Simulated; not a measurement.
# Dy3GeO, r2SCAN: a self-consistent calculation at fixed positions

Program: an electronic-structure code (development build), plane waves with its own PAW datasets. The cell is a known structure type with other elements put in, then strained and with its atoms displaced. It was generated, and needn't be a real material.

## Input

Lengths are in Å, energies in eV and positions fractional. Keys for the starting density, mixing and convergence are left out.

```yaml
crystal:
  lattice:
    - [4.858405, 0.046815, -0.053942]
    - [0.046815, 4.79823, -0.038354]
    - [-0.053942, -0.038354, 4.821194]
  atoms:
    - { symbol: Dy, position: [0.466148, 0.014441, 0.002295] }
    - { symbol: Dy, position: [0.001415, 0.485202, 0.992889] }
    - { symbol: Dy, position: [0.969078, 0.01227, 0.493667] }
    - { symbol: Ge, position: [0.508808, 0.484562, 0.506659] }
    - { symbol: O, position: [0.031518, 0.005428, 0.02879] }
kpoints:
  mp_grid: { grid: [4, 4, 4], shift: [0.0, 0.0, 0.0] }
magnetization:
  spin_polarized: false
scf:
  occupations: { method: fermi_dirac }
hamiltonian:
  pseudopotentials: { kind: paw }
  xc: r2scan
basis:
  ecutwfc: 500
```

## Result

- Free energy: -36717.1071 eV per cell, -7343.4214 eV per atom (its zero depends on the PAW datasets)
- Energy extrapolated to zero smearing: -36716.6539 eV per cell
- Valence electrons: 80
- k-points at the start of the run: 36
- Spin: not polarised

Electrons near each atom are the smooth valence density's integral over a sphere (radii in Å: Dy 1.40, Ge 1.40, O 0.95). The spheres may overlap, only waves up to 11 Å⁻¹ are summed, and the values aren't ionic charges.

| Atom | Electrons |
|---|---|
| Dy 1 | 18.01 |
| Dy 2 | 17.93 |
| Dy 3 | 17.94 |
| Ge 4 | 12.81 |
| O 5 | 5.77 |

Long-wave Fourier components of the smooth valence density, as its integral over the cell times exp(-iG·r), in electrons:

| h k l | d, Å | Re | Im |
|---|---|---|---|
| 1 0 0 | 4.857 | 9.55 | -0.85 |
| 0 0 1 | 4.820 | 9.47 | -0.62 |
| 0 1 0 | 4.797 | 9.53 | -5.63 |
| 1 0 -1 | 3.459 | 1.95 | -6.25 |
| 1 1 0 | 3.446 | 1.39 | -1.95 |
| 0 1 -1 | 3.427 | 1.39 | 2.04 |
| 1 0 1 | 3.384 | 1.73 | -8.21 |
| 1 -1 0 | 3.381 | 1.48 | -1.40 |
| 0 1 1 | 3.374 | 1.45 | -3.28 |
| 1 1 -1 | 2.840 | -41.3 | -4.08 |
| 1 -1 -1 | 2.773 | -39.6 | -3.66 |
| 1 1 1 | 2.768 | -40.7 | -6.42 |
| 1 -1 1 | 2.762 | -39.6 | -6.05 |
| 2 0 0 | 2.428 | 42.3 | 5.83 |

This state isn't known to be the ground state.
